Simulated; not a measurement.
# NaPb3, r2SCAN: a self-consistent calculation at fixed positions

Program: an electronic-structure code (development build), plane waves with its own PAW datasets. The cell matches entry 1539524 of the Crystallography Open Database, at 1.011 times its volume per atom.

## Input

Lengths are in Å, energies in eV and positions fractional. Keys for the starting density, mixing and convergence are left out.

```yaml
crystal:
  lattice:
    - [4.9020094, 0.0, 0.0]
    - [0.0, 4.9020094, 0.0]
    - [0.0, 0.0, 4.9020094]
  atoms:
    - { symbol: Na, position: [0.0, 0.0, 0.0] }
    - { symbol: Pb, position: [0.0, 0.5, 0.5] }
    - { symbol: Pb, position: [0.5, 0.0, 0.5] }
    - { symbol: Pb, position: [0.5, 0.5, 0.0] }
kpoints:
  mp_grid: { grid: [4, 4, 4], shift: [0.5, 0.5, 0.5] }
magnetization:
  spin_polarized: false
scf:
  occupations: { method: fermi_dirac }
  lower_state_search: "off"
hamiltonian:
  pseudopotentials: { kind: paw }
  xc: r2scan
basis:
  ecutwfc: 500
```

## Result

- Free energy: -37251.7758 eV per cell, -9312.9440 eV per atom (its zero depends on the PAW datasets)
- Energy extrapolated to zero smearing: -37251.7210 eV per cell
- Valence electrons: 51
- k-points at the start of the run: 4
- Spin: not polarised

Electrons near each atom are the smooth valence density's integral over a sphere (radii in Å: Na 1.40, Pb 1.40). The spheres may overlap, only waves up to 11 Å⁻¹ are summed, and the values aren't ionic charges.

| Atom | Electrons |
|---|---|
| Na 1 | 8.24 |
| Pb 2 | 11.98 |
| Pb 3 | 11.98 |
| Pb 4 | 11.98 |

Long-wave Fourier components of the smooth valence density, as its integral over the cell times exp(-iG·r), in electrons:

| h k l | d, Å | Re | Im |
|---|---|---|---|
| 0 0 1 | 4.902 | -2.98 | 0.00 |
| 0 1 0 | 4.902 | -2.98 | 0.00 |
| 1 0 0 | 4.902 | -2.98 | 0.00 |
| 0 1 1 | 3.466 | -1.63 | 0.00 |
| 0 1 -1 | 3.466 | -1.63 | 0.00 |
| 1 0 1 | 3.466 | -1.63 | 0.00 |
| 1 0 -1 | 3.466 | -1.63 | 0.00 |
| 1 1 0 | 3.466 | -1.63 | 0.00 |
| 1 -1 0 | 3.466 | -1.63 | 0.00 |
| 1 1 1 | 2.830 | 27.5 | 0.00 |
| 1 1 -1 | 2.830 | 27.5 | 0.00 |
| 1 -1 1 | 2.830 | 27.5 | 0.00 |
| 1 -1 -1 | 2.830 | 27.5 | 0.00 |
| 0 0 2 | 2.451 | 23.6 | 0.00 |

This state isn't known to be the ground state.
